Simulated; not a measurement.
# FeBr3Rb, PBE: a self-consistent calculation at fixed positions

Program: an electronic-structure code (development build), plane waves with its own PAW datasets. The cell is a known structure type with other elements put in, at an estimated volume. It was generated, and needn't be a real material.

## Input

Lengths are in Å, energies in eV and positions fractional. Keys for the starting density, mixing and convergence are left out.

```yaml
crystal:
  lattice:
    - [5.41681789, 0.0, 0.0]
    - [0.0, 5.41681789, 0.0]
    - [0.0, 0.0, 5.41681789]
  atoms:
    - { symbol: Fe, position: [0.0, 0.0, 0.0], spin: 4.0 }
    - { symbol: Br, position: [0.5, 0.0, 0.0] }
    - { symbol: Br, position: [0.0, 0.5, 0.0] }
    - { symbol: Br, position: [0.0, 0.0, 0.5] }
    - { symbol: Rb, position: [0.5, 0.5, 0.5] }
kpoints:
  mp_grid: { grid: [4, 4, 4], shift: [0.5, 0.5, 0.5] }
magnetization:
  spin_polarized: true
scf:
  occupations: { method: fermi_dirac }
hamiltonian:
  pseudopotentials: { kind: paw }
  xc: pbe
basis:
  ecutwfc: 420
```

## Result

- Free energy: -16101.9181 eV per cell, -3220.3836 eV per atom (its zero depends on the PAW datasets)
- Energy extrapolated to zero smearing: -16101.8589 eV per cell
- Valence electrons: 46
- k-points at the start of the run: 32 (the crystal's symmetry wasn't imposed)
- Spin: collinear
- Total spin moment of the cell: about 4.0 μB

Electrons near each atom are the smooth valence density's integral over a sphere (radii in Å: Fe 1.40, Br 1.40, Rb 1.40). The spheres may overlap, only waves up to 11 Å⁻¹ are summed, and the values aren't ionic charges. The spin moments are the program's own, from other spheres that don't overlap.

| Atom | Electrons | Spin moment, μB |
|---|---|---|
| Fe 1 | 14.85 | 3.54 |
| Br 2 | 6.09 | 0.09 |
| Br 3 | 6.09 | 0.09 |
| Br 4 | 6.09 | 0.09 |
| Rb 5 | 7.42 | 0.00 |

Long-wave Fourier components of the smooth valence density, as the integral over the cell of the density times exp(-iG·r), in electrons:

| h k l | d, Å | Re | Im |
|---|---|---|---|
| 0 0 1 | 5.417 | 12.7 | 0.00 |
| 0 1 0 | 5.417 | 12.7 | 0.00 |
| 1 0 0 | 5.417 | 12.7 | 0.00 |
| 0 1 1 | 3.830 | 13.8 | 0.00 |
| 0 1 -1 | 3.830 | 13.8 | 0.00 |
| 1 0 1 | 3.830 | 13.8 | 0.00 |
| 1 0 -1 | 3.830 | 13.8 | 0.00 |
| 1 1 0 | 3.830 | 13.8 | 0.00 |
| 1 -1 0 | 3.830 | 13.8 | 0.00 |
| 1 1 1 | 3.127 | -2.12 | 0.00 |
| 1 1 -1 | 3.127 | -2.13 | 0.00 |
| 1 -1 1 | 3.127 | -2.13 | 0.00 |
| 1 -1 -1 | 3.127 | -2.13 | 0.00 |
| 0 0 2 | 2.708 | 21.1 | 0.00 |

This state isn't known to be the ground state.
